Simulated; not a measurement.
# Be24B6, a composed functional: a self-consistent calculation at fixed positions

Program: an electronic-structure code (development build), plane waves with its own PAW datasets. The cell is a slab in vacuum. It was generated, and needn't be a real material.

## Input

Lengths are in Å, energies in eV and positions fractional. Keys for the starting density, mixing and convergence are left out.

```yaml
crystal:
  lattice:
    - [3.404874, 0.0, 0.0]
    - [-0.083786, 7.0643, 0.0]
    - [0.0, 0.0, 17.876137]
  atoms:
    - { symbol: Be, position: [0.012531, 0.997438, 0.048914] }
    - { symbol: Be, position: [0.03601, 0.99313, 0.232226] }
    - { symbol: Be, position: [0.062989, 0.982229, 0.417735] }
    - { symbol: Be, position: [0.497133, 0.002367, 0.139734] }
    - { symbol: Be, position: [0.544944, 0.982141, 0.322534] }
    - { symbol: Be, position: [0.539226, 0.971969, 0.507752] }
    - { symbol: Be, position: [0.504194, 0.478099, 0.049792] }
    - { symbol: Be, position: [0.54133, 0.487675, 0.234825] }
    - { symbol: Be, position: [0.571551, 0.47079, 0.414351] }
    - { symbol: Be, position: [0.034858, 0.522305, 0.141626] }
    - { symbol: Be, position: [0.01154, 0.499829, 0.322748] }
    - { symbol: Be, position: [0.019392, 0.509209, 0.511885] }
    - { symbol: B, position: [0.492351, 0.162035, 0.050615] }
    - { symbol: B, position: [0.540839, 0.160521, 0.229114] }
    - { symbol: B, position: [0.530954, 0.143308, 0.419088] }
    - { symbol: B, position: [0.987317, 0.814826, 0.139273] }
    - { symbol: B, position: [0.035637, 0.827695, 0.330608] }
    - { symbol: B, position: [0.057027, 0.805106, 0.510428] }
    - { symbol: Be, position: [0.019522, 0.295735, 0.049395] }
    - { symbol: Be, position: [0.054422, 0.296694, 0.233043] }
    - { symbol: Be, position: [0.014845, 0.290623, 0.417865] }
    - { symbol: Be, position: [0.518476, 0.302129, 0.138351] }
    - { symbol: Be, position: [0.533739, 0.294809, 0.322322] }
    - { symbol: Be, position: [0.54243, 0.29674, 0.508247] }
    - { symbol: Be, position: [0.522467, 0.702902, 0.137351] }
    - { symbol: Be, position: [0.520856, 0.694824, 0.32395] }
    - { symbol: Be, position: [0.561667, 0.668594, 0.512188] }
    - { symbol: Be, position: [0.99952, 0.69905, 0.044873] }
    - { symbol: Be, position: [0.038924, 0.687453, 0.231571] }
    - { symbol: Be, position: [0.053782, 0.676433, 0.413502] }
kpoints:
  mp_grid: { grid: [5, 3, 1], shift: [0.5, 0.5, 0.0] }
magnetization:
  spin_polarized: false
scf:
  occupations: { method: gaussian, width: 0.0805 }
  lower_state_search: "off"
hamiltonian:
  pseudopotentials: { kind: paw }
  xc: { exchange: r2scan, correlation: pbesol }
basis:
  ecutwfc: 500
```

## Result

- Free energy: -3187.6709 eV per cell, -106.2557 eV per atom (its zero depends on the PAW datasets)
- Energy extrapolated to zero smearing: -3187.6626 eV per cell
- Valence electrons: 66
- k-points at the start of the run: 8
- Spin: not polarised

Electrons near each atom are the smooth valence density's integral over a sphere (radii in Å: Be 1.31, B 1.15). The spheres may overlap, only waves up to 11 Å⁻¹ are summed, and the values aren't ionic charges.

| Atom | Electrons |
|---|---|
| Be 1 | 2.08 |
| Be 2 | 2.32 |
| Be 3 | 2.51 |
| Be 4 | 2.46 |
| Be 5 | 2.42 |
| Be 6 | 2.05 |
| Be 7 | 2.12 |
| Be 8 | 2.47 |
| Be 9 | 2.47 |
| Be 10 | 2.52 |
| Be 11 | 2.53 |
| Be 12 | 2.23 |
| B 13 | 3.00 |
| B 14 | 3.22 |
| B 15 | 3.14 |
| B 16 | 3.27 |
| B 17 | 3.25 |
| B 18 | 2.93 |
| Be 19 | 2.32 |
| Be 20 | 2.51 |
| Be 21 | 2.47 |
| Be 22 | 2.68 |
| Be 23 | 2.53 |
| Be 24 | 2.00 |
| Be 25 | 2.66 |
| Be 26 | 2.56 |
| Be 27 | 2.36 |
| Be 28 | 2.02 |
| Be 29 | 2.60 |
| Be 30 | 2.67 |

Long-wave Fourier components of the smooth valence density, as its integral over the cell times exp(-iG·r), in electrons:

| h k l | d, Å | Re | Im |
|---|---|---|---|
| 0 0 1 | 17.876 | -6.50 | -36.1 |
| 0 0 2 | 8.938 | 5.52 | -2.28 |
| 0 1 0 | 7.064 | 1.19 | 0.77 |
| 0 1 1 | 6.570 | 0.03 | -3.86 |
| 0 1 -1 | 6.570 | 0.59 | -1.92 |
| 0 0 3 | 5.959 | -5.07 | -8.51 |
| 0 1 2 | 5.542 | 0.78 | 0.25 |
| 0 1 -2 | 5.542 | -0.66 | -0.22 |
| 0 1 3 | 4.555 | -1.13 | -3.30 |
| 0 1 -3 | 4.555 | 1.64 | -1.41 |
| 0 0 4 | 4.469 | 2.83 | -3.04 |
| 0 1 4 | 3.777 | 1.98 | -1.67 |
| 0 1 -4 | 3.777 | -2.46 | -2.46 |
| 0 0 5 | 3.575 | -3.14 | -2.13 |

This state isn't known to be the ground state.
